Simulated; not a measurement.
# Ag2Be4, BLYP with spin-orbit coupling: a self-consistent calculation at fixed positions

Program: an electronic-structure code (development build), plane waves with its own PAW datasets. The cell is strained, with displaced atoms. It was generated, and needn't be a real material.

## Input

Lengths are in Å, energies in eV and positions fractional. Keys for the starting density, mixing and convergence are left out.

```yaml
crystal:
  lattice:
    - [0.02761, 3.194595, 3.197639]
    - [3.140638, 0.027008, 3.198242]
    - [3.149199, 3.203759, 0.018446]
  atoms:
    - { symbol: Ag, position: [0.005026, 0.014843, 0.047377] }
    - { symbol: Ag, position: [0.24617, 0.238072, 0.280859] }
    - { symbol: Be, position: [0.641869, 0.65021, 0.579291] }
    - { symbol: Be, position: [0.152695, 0.646043, 0.595164] }
    - { symbol: Be, position: [0.624726, 0.607412, 0.124481] }
    - { symbol: Be, position: [0.612534, 0.102925, 0.650393] }
kpoints:
  mp_grid: { grid: [5, 5, 5], shift: [0.5, 0.5, 0.5] }
magnetization:
  noncollinear: true
  spin_orbit: true
scf:
  occupations: { method: gaussian, width: 0.0964 }
hamiltonian:
  pseudopotentials: { kind: paw_fr }
  xc: blyp
basis:
  ecutwfc: 420
```

## Result

- Free energy: -15586.6924 eV per cell, -2597.7821 eV per atom (its zero depends on the PAW datasets)
- Energy extrapolated to zero smearing: -15586.6900 eV per cell
- Valence electrons: 46
- k-points at the start of the run: 63
- Spin: spinor wavefunctions, with every site's spin moment under 0.01 μB

Electrons near each atom are the smooth valence density's integral over a sphere (radii in Å: Ag 1.40, Be 1.31). The spheres may overlap, only waves up to 11 Å⁻¹ are summed, and the values aren't ionic charges.

| Atom | Electrons |
|---|---|
| Ag 1 | 18.46 |
| Ag 2 | 18.43 |
| Be 3 | 2.20 |
| Be 4 | 2.23 |
| Be 5 | 2.22 |
| Be 6 | 2.20 |

Long-wave Fourier components of the smooth valence density, as its integral over the cell times exp(-iG·r), in electrons:

| h k l | d, Å | Re | Im |
|---|---|---|---|
| 1 1 1 | 3.687 | 13.1 | 7.02 |
| 0 0 1 | 3.658 | 9.39 | -17.1 |
| 0 1 0 | 3.645 | 14.2 | -14.0 |
| 1 0 0 | 3.643 | 13.1 | -13.5 |
| 1 1 0 | 3.189 | -0.09 | -2.97 |
| 1 0 1 | 3.186 | -0.45 | -2.01 |
| 0 1 1 | 3.131 | -0.82 | -3.41 |
| 2 1 1 | 2.260 | 18.5 | -4.80 |
| 0 1 -1 | 2.247 | 18.8 | 4.25 |
| 1 1 2 | 2.246 | 16.5 | -9.16 |
| 1 2 1 | 2.241 | 18.0 | -4.97 |
| 1 0 -1 | 2.227 | 18.6 | 4.62 |
| 1 -1 0 | 2.220 | 19.0 | 0.16 |
| 2 1 2 | 1.928 | 3.67 | -13.0 |

This state isn't known to be the ground state.
